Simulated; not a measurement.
# Au2Pb4, r2SCAN: a self-consistent calculation at fixed positions

Program: an electronic-structure code (development build), plane waves with its own PAW datasets. The cell matches entry 9009123 of the Crystallography Open Database, at 1.030 times its volume per atom.

## Input

Lengths are in Å, energies in eV and positions fractional. Keys for the starting density, mixing and convergence are left out.

```yaml
crystal:
  lattice:
    - [0.0, 0.0, 5.699589]
    - [3.690999, -3.690999, 2.849795]
    - [3.690999, 3.690999, -2.849795]
  atoms:
    - { symbol: Au, position: [0.25, 0.0, 0.0] }
    - { symbol: Au, position: [0.75, 0.0, 0.0] }
    - { symbol: Pb, position: [0.667, 0.5, 0.834] }
    - { symbol: Pb, position: [0.167, 0.166, 0.5] }
    - { symbol: Pb, position: [0.333, 0.5, 0.166] }
    - { symbol: Pb, position: [0.833, 0.834, 0.5] }
kpoints:
  mp_grid: { grid: [4, 4, 4], shift: [0.0, 0.0, 0.0] }
magnetization:
  spin_polarized: false
scf:
  occupations: { method: fermi_dirac }
  lower_state_search: "off"
hamiltonian:
  pseudopotentials: { kind: paw }
  xc: r2scan
basis:
  ecutwfc: 500
```

## Result

- Free energy: -74010.8987 eV per cell, -12335.1498 eV per atom (its zero depends on the PAW datasets)
- Energy extrapolated to zero smearing: -74010.8562 eV per cell
- Valence electrons: 94
- k-points at the start of the run: 13
- Spin: not polarised

Electrons near each atom are the smooth valence density's integral over a sphere (radii in Å: Au 1.40, Pb 1.40). The spheres may overlap, only waves up to 11 Å⁻¹ are summed, and the values aren't ionic charges.

| Atom | Electrons |
|---|---|
| Au 1 | 17.88 |
| Au 2 | 17.88 |
| Pb 3 | 11.98 |
| Pb 4 | 11.98 |
| Pb 5 | 11.98 |
| Pb 6 | 11.98 |

Long-wave Fourier components of the smooth valence density, as its integral over the cell times exp(-iG·r), in electrons:

| h k l | d, Å | Re | Im |
|---|---|---|---|
| 0 0 1 | 5.220 | 21.1 | 0.00 |
| 0 1 0 | 5.220 | 21.1 | 0.00 |
| 0 1 -1 | 3.691 | 9.32 | 0.00 |
| 0 1 1 | 3.691 | 9.32 | 0.00 |
| 1 0 1 | 2.857 | -21.3 | 0.00 |
| 1 0 -2 | 2.857 | 21.3 | 0.00 |
| 1 1 -2 | 2.857 | -21.3 | 0.00 |
| 1 1 1 | 2.857 | 21.3 | 0.00 |
| 1 2 0 | 2.857 | -21.3 | 0.00 |
| 1 2 -1 | 2.857 | 21.3 | 0.00 |
| 1 -1 0 | 2.857 | 21.3 | 0.00 |
| 1 -1 -1 | 2.857 | -21.3 | 0.00 |
| 2 1 -1 | 2.850 | 5.78 | 0.00 |
| 0 0 2 | 2.610 | 26.9 | 0.00 |

This state isn't known to be the ground state.
